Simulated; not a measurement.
# Rb4Cl3Br, a composed functional: a self-consistent calculation at fixed positions

Program: an electronic-structure code (development build), plane waves with its own PAW datasets. The cell is a crystal's, with a point defect. It was generated, and needn't be a real material.

## Input

Lengths are in Å, energies in eV and positions fractional. Keys for the starting density, mixing and convergence are left out.

```yaml
crystal:
  lattice:
    - [-3.334562, 6.606394, 3.08871]
    - [3.339431, -3.418238, 6.41237]
    - [3.131548, 3.203423, -0.003466]
  atoms:
    - { symbol: Rb, position: [0.993046, 0.990753, 0.055264] }
    - { symbol: Rb, position: [0.01304, 0.550562, 0.476696] }
    - { symbol: Rb, position: [0.522903, 0.758785, 0.798246] }
    - { symbol: Rb, position: [0.488973, 0.240422, 0.255963] }
    - { symbol: Cl, position: [0.241241, 0.314155, 0.936401] }
    - { symbol: Cl, position: [0.277636, 0.866866, 0.419835] }
    - { symbol: Cl, position: [0.760469, 0.080251, 0.657181] }
    - { symbol: Br, position: [0.808818, 0.64406, 0.113887] }
kpoints:
  mp_grid: { grid: [3, 3, 4], shift: [0.0, 0.5, 0.5] }
magnetization:
  spin_polarized: false
scf:
  occupations: { method: fermi_dirac }
  lower_state_search: "off"
hamiltonian:
  pseudopotentials: { kind: paw }
  xc:
    exchange: { pbe: { weight: 1.0, kappa: 0.577, mu: 0.2694 } }
    correlation: { pbe: { weight: 1.0, beta: 0.0849 } }
total_charge: 1
basis:
  ecutwfc: 420
```

## Result

- Free energy: -19200.8811 eV per cell, -2400.1101 eV per atom (its zero depends on the PAW datasets)
- Energy extrapolated to zero smearing: -19200.7193 eV per cell
- Valence electrons: 63
- k-points at the start of the run: 18
- Spin: not polarised

Electrons near each atom are the smooth valence density's integral over a sphere (radii in Å: Rb 1.40, Cl 1.28, Br 1.40). The spheres may overlap, only waves up to 11 Å⁻¹ are summed, and the values aren't ionic charges.

| Atom | Electrons |
|---|---|
| Rb 1 | 7.51 |
| Rb 2 | 7.51 |
| Rb 3 | 7.47 |
| Rb 4 | 7.45 |
| Cl 5 | 6.13 |
| Cl 6 | 6.16 |
| Cl 7 | 6.15 |
| Br 8 | 6.09 |

Long-wave Fourier components of the smooth valence density, as its integral over the cell times exp(-iG·r), in electrons:

| h k l | d, Å | Re | Im |
|---|---|---|---|
| 0 1 0 | 7.795 | 4.90 | 3.51 |
| 1 0 0 | 7.462 | 1.99 | -0.29 |
| 1 -1 0 | 6.114 | 1.55 | -1.79 |
| 1 1 0 | 4.875 | -5.34 | 3.90 |
| 1 0 1 | 4.310 | -2.77 | -1.67 |
| 0 0 1 | 4.270 | 2.13 | -2.37 |
| 0 2 0 | 3.898 | -3.30 | -2.64 |
| 1 -1 1 | 3.896 | 1.85 | 1.90 |
| 0 1 1 | 3.833 | -1.21 | -1.12 |
| 1 -2 0 | 3.822 | 4.87 | 9.57 |
| 2 0 0 | 3.731 | 4.48 | 3.18 |
| 2 -1 0 | 3.702 | -1.37 | -1.25 |
| 0 1 -1 | 3.663 | 4.39 | -4.42 |
| 1 1 1 | 3.659 | 3.18 | -1.52 |

This state isn't known to be the ground state.
